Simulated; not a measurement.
# IrRb2F6, PBE: a self-consistent calculation at fixed positions

Program: an electronic-structure code (development build), plane waves with its own PAW datasets. The cell is disordered. It was generated, and needn't be a real material.

## Input

Lengths are in Å, energies in eV and positions fractional. Keys for the starting density, mixing and convergence are left out.

```yaml
crystal:
  lattice:
    - [5.92679, 0.433165, 0.387126]
    - [0.006064, 5.634688, -0.36086]
    - [0.478648, 0.856442, 4.916457]
  atoms:
    - { symbol: Ir, position: [0.440885, 0.632521, 0.243011] }
    - { symbol: Rb, position: [0.765645, 0.825081, 0.654523] }
    - { symbol: Rb, position: [0.960622, 0.288252, 0.075242] }
    - { symbol: F, position: [0.200017, 0.946745, 0.373625] }
    - { symbol: F, position: [0.464698, 0.223311, 0.740268] }
    - { symbol: F, position: [0.147389, 0.748557, 0.999445] }
    - { symbol: F, position: [0.293751, 0.818103, 0.670463] }
    - { symbol: F, position: [0.417681, 0.145679, 0.091162] }
    - { symbol: F, position: [0.422057, 0.103587, 0.439208] }
kpoints:
  mp_grid: { grid: [3, 3, 4], shift: [0.5, 0.0, 0.5] }
magnetization:
  spin_polarized: false
scf:
  occupations: { method: fermi_dirac }
  lower_state_search: "off"
hamiltonian:
  pseudopotentials: { kind: paw }
  xc: pbe
basis:
  ecutwfc: 420
```

## Result

- Free energy: -23303.0102 eV per cell, -2589.2234 eV per atom (its zero depends on the PAW datasets)
- Energy extrapolated to zero smearing: -23302.7976 eV per cell
- Valence electrons: 77
- k-points at the start of the run: 18
- Spin: not polarised

Electrons near each atom are the smooth valence density's integral over a sphere (radii in Å: Ir 1.40, Rb 1.40, F 0.96). The spheres may overlap, only waves up to 11 Å⁻¹ are summed, and the values aren't ionic charges.

| Atom | Electrons |
|---|---|
| Ir 1 | 15.37 |
| Rb 2 | 7.48 |
| Rb 3 | 7.45 |
| F 4 | 6.67 |
| F 5 | 6.56 |
| F 6 | 6.60 |
| F 7 | 6.59 |
| F 8 | 6.56 |
| F 9 | 6.59 |

Long-wave Fourier components of the smooth valence density, as its integral over the cell times exp(-iG·r), in electrons:

| h k l | d, Å | Re | Im |
|---|---|---|---|
| 1 0 0 | 5.859 | -19.9 | -22.3 |
| 0 1 0 | 5.606 | 11.0 | 9.26 |
| 0 0 1 | 4.916 | 0.71 | -9.67 |
| 1 1 0 | 4.160 | 5.70 | -4.15 |
| 1 0 1 | 4.115 | -0.68 | 5.70 |
| 1 -1 0 | 3.949 | -6.86 | -9.79 |
| 0 1 1 | 3.889 | -8.42 | 0.91 |
| 0 1 -1 | 3.529 | -10.3 | -10.3 |
| 1 1 1 | 3.522 | -9.68 | -6.42 |
| 1 0 -1 | 3.493 | 15.2 | -4.62 |
| 1 -1 1 | 3.144 | 3.27 | 1.70 |
| 1 -1 -1 | 3.017 | -11.5 | 6.77 |
| 2 0 0 | 2.930 | 6.89 | 14.6 |
| 1 1 -1 | 2.915 | 14.5 | 10.9 |

This state isn't known to be the ground state.
